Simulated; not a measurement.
# La2Se6Yb2, r2SCAN +U: a self-consistent calculation at fixed positions

Program: an electronic-structure code (development build), plane waves with its own PAW datasets. The cell is a known structure type with other elements put in, then strained and with its atoms displaced. It was generated, and needn't be a real material.

## Input

Lengths are in Å, energies in eV and positions fractional. Keys for the starting density, mixing and convergence are left out.

```yaml
crystal:
  lattice:
    - [4.084698, -0.003441, 0.002347]
    - [2.047942, -6.64458, 0.007704]
    - [-0.005768, 0.009874, -10.056068]
  atoms:
    - { symbol: La, position: [0.845534, 0.494549, 0.735925] }
    - { symbol: La, position: [0.276339, 0.466528, 0.279269] }
    - { symbol: Se, position: [0.346191, 0.298833, 0.921547] }
    - { symbol: Se, position: [0.56599, 0.73545, 0.432452] }
    - { symbol: Se, position: [0.664378, 0.726657, 0.030924] }
    - { symbol: Se, position: [0.408595, 0.226925, 0.58102] }
    - { symbol: Yb, position: [0.045678, 0.001539, 0.993179] }
    - { symbol: Yb, position: [0.938851, 0.003089, 0.485035] }
    - { symbol: Se, position: [0.107538, 0.78955, 0.737599] }
    - { symbol: Se, position: [0.927014, 0.179425, 0.224746] }
kpoints:
  mp_grid: { grid: [5, 3, 2], shift: [0.0, 0.5, 0.0] }
magnetization:
  spin_polarized: false
scf:
  occupations: { method: gaussian, width: 0.0795 }
hamiltonian:
  pseudopotentials: { kind: paw }
  xc: r2scan
  hubbard:
    projectors: all-electron-ortho-atomic
    sites: [{ species: Yb, l: f, u_eff: 2.32 }]
basis:
  ecutwfc: 500
```

## Result

- Free energy: -73027.3228 eV per cell, -7302.7323 eV per atom (its zero depends on the PAW datasets)
- Energy extrapolated to zero smearing: -73027.3036 eV per cell
- Valence electrons: 166
- k-points at the start of the run: 16
- Spin: not polarised

Electrons near each atom are the smooth valence density's integral over a sphere (radii in Å: La 1.40, Se 1.40, Yb 1.40). The spheres may overlap, only waves up to 11 Å⁻¹ are summed, and the values aren't ionic charges.

| Atom | Electrons |
|---|---|
| La 1 | 8.26 |
| La 2 | 8.10 |
| Se 3 | 15.09 |
| Se 4 | 15.16 |
| Se 5 | 15.03 |
| Se 6 | 15.24 |
| Yb 7 | 22.09 |
| Yb 8 | 22.17 |
| Se 9 | 15.22 |
| Se 10 | 15.28 |

Eigenvalues of the Hubbard occupation matrices (for one spin):

- Yb 7 4f: 0.92 0.94 0.96 0.99 1.00 1.00 1.00
- Yb 8 4f: 0.88 0.95 0.99 1.00 1.00 1.00 1.00

Long-wave Fourier components of the smooth valence density, as the integral over the cell of the density times exp(-iG·r), in electrons:

| h k l | d, Å | Re | Im |
|---|---|---|---|
| 0 0 1 | 10.056 | -0.12 | 4.66 |
| 0 1 0 | 6.643 | 30.7 | -1.07 |
| 0 1 -1 | 5.548 | 2.38 | 2.71 |
| 0 1 1 | 5.538 | -9.62 | -5.37 |
| 0 0 2 | 5.028 | 36.5 | 5.29 |
| 0 1 -2 | 4.013 | 43.1 | 9.34 |
| 0 1 2 | 4.005 | 29.9 | 3.19 |
| 1 1 0 | 3.906 | 22.0 | 1.33 |
| 1 0 0 | 3.902 | 22.8 | -2.76 |
| 1 1 -1 | 3.643 | 16.0 | -3.39 |
| 1 1 1 | 3.639 | -23.8 | -17.9 |
| 1 0 -1 | 3.639 | -8.12 | -6.40 |
| 1 0 1 | 3.638 | 25.1 | -7.90 |
| 0 0 3 | 3.352 | 8.51 | 1.52 |

This state isn't known to be the ground state.
